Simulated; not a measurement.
# CsF3Sn, a composed functional: a self-consistent calculation at fixed positions

Program: an electronic-structure code (development build), plane waves with its own PAW datasets. The cell is a known structure type with other elements put in, then strained and with its atoms displaced. It was generated, and needn't be a real material.

## Input

Lengths are in Å, energies in eV and positions fractional. Keys for the starting density, mixing and convergence are left out.

```yaml
crystal:
  lattice:
    - [4.666591, 0.025609, -0.001394]
    - [0.025609, 4.71952, 0.013608]
    - [-0.001394, 0.013608, 4.680548]
  atoms:
    - { symbol: Cs, position: [0.486836, 0.521583, 0.489767] }
    - { symbol: F, position: [0.481468, 0.00053, 0.023068] }
    - { symbol: F, position: [0.007383, 0.506772, 0.981696] }
    - { symbol: F, position: [0.003586, 0.9806, 0.478991] }
    - { symbol: Sn, position: [0.032302, 0.004161, 0.002921] }
kpoints:
  mp_grid: { grid: [2, 2, 2], shift: [0, 0, 0] }
magnetization:
  spin_polarized: false
scf:
  occupations: { method: cold, width: 0.1414 }
hamiltonian:
  pseudopotentials: { kind: paw }
  xc:
    exchange: pbe
    correlation: pbe
    exx: { coeff: 0.436, omega: 0.281 }
basis:
  ecutwfc: 420
```

## Result

The hybrid ran on the mesh above. Its free energy and density were then corrected to a 4×4×4 mesh, by adding the change that a PBE run showed between the two meshes.

- Free energy: -14138.1243 eV per cell, -2827.6249 eV per atom (its zero depends on the PAW datasets)
- Valence electrons: 44
- k-points at the start of the run: 8
- Spin: not polarised

Electrons near each atom are the smooth valence density's integral over a sphere (radii in Å: Cs 1.40, F 0.96, Sn 1.40). The spheres may overlap, only waves up to 11 Å⁻¹ are summed, and the values aren't ionic charges.

| Atom | Electrons |
|---|---|
| Cs 1 | 6.70 |
| F 2 | 6.77 |
| F 3 | 6.74 |
| F 4 | 6.75 |
| Sn 5 | 12.05 |

Long-wave Fourier components of the smooth valence density, as its integral over the cell times exp(-iG·r), in electrons:

| h k l | d, Å | Re | Im |
|---|---|---|---|
| 0 1 0 | 4.719 | 11.7 | 1.51 |
| 0 0 1 | 4.681 | 11.6 | -1.54 |
| 1 0 0 | 4.666 | 11.5 | -3.70 |
| 1 1 0 | 3.336 | 6.38 | -1.69 |
| 0 1 1 | 3.333 | 6.68 | -3.39 |
| 0 1 -1 | 3.314 | 6.43 | 0.97 |
| 1 0 -1 | 3.306 | 6.54 | -3.07 |
| 1 0 1 | 3.304 | 6.25 | -1.34 |
| 1 -1 0 | 3.300 | 6.23 | -2.20 |
| 1 1 1 | 2.721 | -10.8 | -2.97 |
| 1 1 -1 | 2.712 | -10.5 | -1.39 |
| 1 -1 -1 | 2.703 | -10.3 | -0.83 |
| 1 -1 1 | 2.691 | -10.6 | -2.38 |
| 0 2 0 | 2.360 | 22.0 | -0.06 |

This state isn't known to be the ground state.
